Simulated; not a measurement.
# B2O6Li2Cd2, r2SCAN: a self-consistent calculation at fixed positions

Program: an electronic-structure code (development build), plane waves with its own PAW datasets. The cell is a known structure type with other elements put in, at an estimated volume, with no exact symmetry. It was generated, and needn't be a real material.

## Input

Lengths are in Å, energies in eV and positions fractional. Keys for the starting density, mixing and convergence are left out.

```yaml
crystal:
  lattice:
    - [1.96255848, 4.01927504, 2.61977985]
    - [6.0399013, 0.00465479, -0.007482]
    - [-0.02608198, 0.12991415, -5.24550088]
  atoms:
    - { symbol: B, position: [0.181102, 0.691655, 0.936102] }
    - { symbol: B, position: [0.828292, 0.280174, 0.074664] }
    - { symbol: O, position: [0.364293, 0.835657, 0.842429] }
    - { symbol: O, position: [0.646637, 0.160032, 0.133338] }
    - { symbol: O, position: [0.246598, 0.684924, 0.196624] }
    - { symbol: O, position: [0.731242, 0.289568, 0.777192] }
    - { symbol: Li, position: [0.410708, 0.345895, 0.346506] }
    - { symbol: Li, position: [0.584418, 0.648453, 0.666209] }
    - { symbol: Cd, position: [0.108836, 0.277227, 0.716438] }
    - { symbol: Cd, position: [0.827926, 0.755348, 0.240405] }
    - { symbol: O, position: [0.106375, 0.299408, 0.334638] }
    - { symbol: O, position: [0.973462, 0.682935, 0.718557] }
kpoints:
  mp_grid: { grid: [5, 4, 4], shift: [0.5, 0.0, 0.0] }
magnetization:
  spin_polarized: false
scf:
  occupations: { method: cold, width: 0.0148 }
  lower_state_search: "off"
hamiltonian:
  pseudopotentials: { kind: paw }
  xc: r2scan
basis:
  ecutwfc: 500
```

## Result

- Free energy: -20676.5939 eV per cell, -1723.0495 eV per atom (its zero depends on the PAW datasets)
- Energy extrapolated to zero smearing: -20676.5939 eV per cell
- Valence electrons: 88
- k-points at the start of the run: 42
- Spin: not polarised

Electrons near each atom are the smooth valence density's integral over a sphere (radii in Å: B 1.15, O 0.95, Li 1.40, Cd 1.40). The spheres may overlap, only waves up to 11 Å⁻¹ are summed, and the values aren't ionic charges.

| Atom | Electrons |
|---|---|
| B 1 | 6.44 |
| B 2 | 4.47 |
| O 3 | 5.70 |
| O 4 | 5.77 |
| O 5 | 6.06 |
| O 6 | 5.90 |
| Li 7 | 4.45 |
| Li 8 | 3.67 |
| Cd 9 | 18.93 |
| Cd 10 | 18.80 |
| O 11 | 5.88 |
| O 12 | 6.16 |

Long-wave Fourier components of the smooth valence density, as its integral over the cell times exp(-iG·r), in electrons:

| h k l | d, Å | Re | Im |
|---|---|---|---|
| 0 1 0 | 5.448 | -8.00 | -0.30 |
| 0 0 1 | 4.464 | 3.99 | 1.05 |
| 1 0 -1 | 4.364 | -22.2 | -0.46 |
| 1 1 0 | 4.268 | -16.8 | 0.58 |
| 1 0 0 | 4.082 | 19.5 | 1.58 |
| 0 1 1 | 3.909 | 24.4 | 3.00 |
| 1 1 -1 | 3.898 | -13.3 | 0.92 |
| 0 1 -1 | 3.127 | -13.3 | 8.29 |
| 1 -1 -1 | 3.063 | -4.70 | 5.33 |
| 1 2 0 | 2.922 | -12.6 | -0.78 |
| 1 -1 0 | 2.747 | 2.80 | 5.99 |
| 0 2 0 | 2.724 | -44.0 | 2.77 |
| 1 1 1 | 2.632 | 27.5 | 6.25 |
| 1 0 -2 | 2.623 | -21.8 | 0.65 |

This state isn't known to be the ground state.
